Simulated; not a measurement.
# Ga2Cu2Ba3, a composed functional: a self-consistent calculation at fixed positions

Program: an electronic-structure code (development build), plane waves with its own PAW datasets. The cell is a known structure type with other elements put in, then strained and with its atoms displaced. It was generated, and needn't be a real material.

## Input

Lengths are in Å, energies in eV and positions fractional. Keys for the starting density, mixing and convergence are left out.

```yaml
crystal:
  lattice:
    - [-0.091492, -0.028687, 4.860428]
    - [4.341986, 0.025164, -0.080366]
    - [2.27325, 9.614207, -2.526987]
  atoms:
    - { symbol: Ga, position: [0.449907, 0.067578, 0.879743] }
    - { symbol: Ga, position: [0.56889, 0.937048, 0.132195] }
    - { symbol: Cu, position: [0.342092, 0.661495, 0.722406] }
    - { symbol: Cu, position: [0.642486, 0.370778, 0.276415] }
    - { symbol: Ba, position: [0.995887, 0.518375, 0.995966] }
    - { symbol: Ba, position: [0.179536, 0.812292, 0.364961] }
    - { symbol: Ba, position: [0.831946, 0.195229, 0.63477] }
kpoints:
  mp_grid: { grid: [4, 4, 2], shift: [0.0, 0.5, 0.5] }
magnetization:
  spin_polarized: false
scf:
  occupations: { method: fermi_dirac }
  lower_state_search: "off"
hamiltonian:
  pseudopotentials: { kind: paw }
  xc:
    exchange: { pbe: { weight: 1.0, kappa: 0.498, mu: 0.217 } }
    correlation: lda
basis:
  ecutwfc: 420
```

## Result

- Free energy: -38924.7131 eV per cell, -5560.6733 eV per atom (its zero depends on the PAW datasets)
- Energy extrapolated to zero smearing: -38924.6223 eV per cell
- Valence electrons: 94
- k-points at the start of the run: 16
- Spin: not polarised

Electrons near each atom are the smooth valence density's integral over a sphere (radii in Å: Ga 1.40, Cu 1.40, Ba 1.40). The spheres may overlap, only waves up to 11 Å⁻¹ are summed, and the values aren't ionic charges.

| Atom | Electrons |
|---|---|
| Ga 1 | 12.14 |
| Ga 2 | 12.16 |
| Cu 3 | 18.42 |
| Cu 4 | 18.46 |
| Ba 5 | 7.40 |
| Ba 6 | 7.40 |
| Ba 7 | 7.40 |

Long-wave Fourier components of the smooth valence density, as its integral over the cell times exp(-iG·r), in electrons:

| h k l | d, Å | Re | Im |
|---|---|---|---|
| 0 0 1 | 9.586 | 8.46 | -0.47 |
| 0 0 2 | 4.793 | -27.8 | 0.10 |
| 1 0 -1 | 4.722 | -33.4 | -0.79 |
| 1 0 0 | 4.696 | -28.7 | 0.21 |
| 0 1 1 | 4.243 | -2.79 | 1.51 |
| 0 1 0 | 4.222 | -1.92 | 2.31 |
| 1 0 -2 | 3.889 | 15.0 | 1.21 |
| 1 0 1 | 3.846 | 16.2 | 2.89 |
| 0 1 2 | 3.609 | 20.6 | -2.68 |
| 0 1 -1 | 3.571 | 21.8 | -1.91 |
| 1 -1 -1 | 3.298 | 14.8 | 3.99 |
| 0 0 3 | 3.195 | 11.4 | 2.01 |
| 1 1 0 | 3.178 | 15.0 | -0.31 |
| 1 -1 -2 | 3.134 | -23.2 | -0.89 |

This state isn't known to be the ground state.
